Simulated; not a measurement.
# Co2Bi2Ba2, PBE: a self-consistent calculation at fixed positions

Program: an electronic-structure code (development build), plane waves with its own PAW datasets. The cell is a known structure type with other elements put in, then strained and with its atoms displaced. It was generated, and needn't be a real material.

## Input

Lengths are in Å, energies in eV and positions fractional. Keys for the starting density, mixing and convergence are left out.

```yaml
crystal:
  lattice:
    - [4.565254, 0.007102, 0.006998]
    - [-2.276476, 3.950367, -0.007223]
    - [0.013975, -0.008587, 9.11464]
  atoms:
    - { symbol: Co, position: [0.340347, 0.691869, 0.747693] }
    - { symbol: Co, position: [0.674946, 0.32681, 0.259399] }
    - { symbol: Bi, position: [0.35905, 0.67625, 0.252262] }
    - { symbol: Bi, position: [0.669183, 0.311587, 0.751987] }
    - { symbol: Ba, position: [0.986666, 0.007539, 0.998118] }
    - { symbol: Ba, position: [0.010695, 0.004603, 0.505155] }
kpoints:
  mp_grid: { grid: [5, 5, 2], shift: [0.5, 0.0, 0.5] }
magnetization:
  spin_polarized: false
scf:
  occupations: { method: fermi_dirac }
  lower_state_search: "off"
hamiltonian:
  pseudopotentials: { kind: paw }
  xc: pbe
basis:
  ecutwfc: 420
```

## Result

- Free energy: -46944.8922 eV per cell, -7824.1487 eV per atom (its zero depends on the PAW datasets)
- Energy extrapolated to zero smearing: -46944.7516 eV per cell
- Valence electrons: 84
- k-points at the start of the run: 25
- Spin: not polarised

Electrons near each atom are the smooth valence density's integral over a sphere (radii in Å: Co 1.39, Bi 1.40, Ba 1.40). The spheres may overlap, only waves up to 11 Å⁻¹ are summed, and the values aren't ionic charges.

| Atom | Electrons |
|---|---|
| Co 1 | 16.50 |
| Co 2 | 16.45 |
| Bi 3 | 13.05 |
| Bi 4 | 13.08 |
| Ba 5 | 7.40 |
| Ba 6 | 7.40 |

Long-wave Fourier components of the smooth valence density, as its integral over the cell times exp(-iG·r), in electrons:

| h k l | d, Å | Re | Im |
|---|---|---|---|
| 0 0 1 | 9.115 | -1.23 | 0.41 |
| 0 0 2 | 4.557 | -39.8 | 1.67 |
| 1 0 0 | 3.959 | -15.2 | 1.77 |
| 0 1 0 | 3.954 | -9.68 | -0.02 |
| 1 -1 0 | 3.948 | -16.9 | 1.63 |
| 1 0 1 | 3.634 | 8.69 | 0.79 |
| 0 1 -1 | 3.630 | 8.21 | -2.12 |
| 1 0 -1 | 3.629 | -7.71 | -0.08 |
| 1 -1 1 | 3.628 | -5.67 | -1.04 |
| 0 1 1 | 3.625 | -7.31 | 2.55 |
| 1 -1 -1 | 3.618 | 6.74 | 3.17 |
| 0 0 3 | 3.038 | 2.83 | 0.27 |
| 1 0 2 | 2.991 | 26.4 | -2.11 |
| 1 -1 2 | 2.990 | 31.1 | -1.64 |

This state isn't known to be the ground state.
